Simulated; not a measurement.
# PdF6Ca, a composed functional: a self-consistent calculation at fixed positions

Program: an electronic-structure code (development build), plane waves with its own PAW datasets. The cell is disordered. It was generated, and needn't be a real material.

## Input

Lengths are in Å, energies in eV and positions fractional. Keys for the starting density, mixing and convergence are left out.

```yaml
crystal:
  lattice:
    - [4.992328, -1.058844, 0.526561]
    - [1.637926, 5.546967, 0.062438]
    - [0.155543, 0.82677, 4.437173]
  atoms:
    - { symbol: Pd, position: [0.942169, 0.239687, 0.75389] }
    - { symbol: F, position: [0.201381, 0.74449, 0.597568] }
    - { symbol: F, position: [0.701928, 0.640592, 0.53881] }
    - { symbol: F, position: [0.726574, 0.838708, 0.840688] }
    - { symbol: F, position: [0.968946, 0.975103, 0.344017] }
    - { symbol: F, position: [0.35376, 0.951645, 0.830269] }
    - { symbol: F, position: [0.446237, 0.957726, 0.327177] }
    - { symbol: Ca, position: [0.38912, 0.465845, 0.14655] }
kpoints:
  mp_grid: { grid: [4, 3, 4], shift: [0.5, 0.5, 0.5] }
magnetization:
  spin_polarized: false
scf:
  occupations: { method: fermi_dirac, width: 0.0925 }
  lower_state_search: "off"
hamiltonian:
  pseudopotentials: { kind: paw }
  xc: { exchange: rpw86, correlation: lda }
basis:
  ecutwfc: 420
```

## Result

- Free energy: -13863.1104 eV per cell, -1732.8888 eV per atom (its zero depends on the PAW datasets)
- Energy extrapolated to zero smearing: -13862.8988 eV per cell
- Valence electrons: 70
- k-points at the start of the run: 24
- Spin: not polarised

Electrons near each atom are the smooth valence density's integral over a sphere (radii in Å: Pd 1.40, F 0.96, Ca 1.40). The spheres may overlap, only waves up to 11 Å⁻¹ are summed, and the values aren't ionic charges.

| Atom | Electrons |
|---|---|
| Pd 1 | 16.67 |
| F 2 | 6.49 |
| F 3 | 6.52 |
| F 4 | 6.46 |
| F 5 | 6.47 |
| F 6 | 6.47 |
| F 7 | 6.47 |
| Ca 8 | 8.10 |

Long-wave Fourier components of the smooth valence density, as its integral over the cell times exp(-iG·r), in electrons:

| h k l | d, Å | Re | Im |
|---|---|---|---|
| 0 1 0 | 5.661 | 11.7 | 4.82 |
| 1 0 0 | 5.097 | 3.82 | 1.03 |
| 0 0 1 | 4.413 | -6.66 | 13.8 |
| 1 1 0 | 3.909 | 5.08 | -14.9 |
| 0 1 1 | 3.853 | 2.79 | -5.88 |
| 1 -1 0 | 3.678 | 1.28 | 12.0 |
| 1 0 1 | 3.482 | -12.4 | 10.6 |
| 1 1 1 | 3.258 | 12.9 | 2.86 |
| 1 0 -1 | 3.207 | 2.16 | -13.9 |
| 0 1 -1 | 3.199 | -4.63 | -9.45 |
| 1 -1 -1 | 2.918 | 9.75 | 14.4 |
| 0 2 0 | 2.831 | -0.91 | 6.93 |
| 1 -1 1 | 2.741 | -5.80 | -3.69 |
| 1 1 -1 | 2.679 | -17.4 | 5.69 |

This state isn't known to be the ground state.
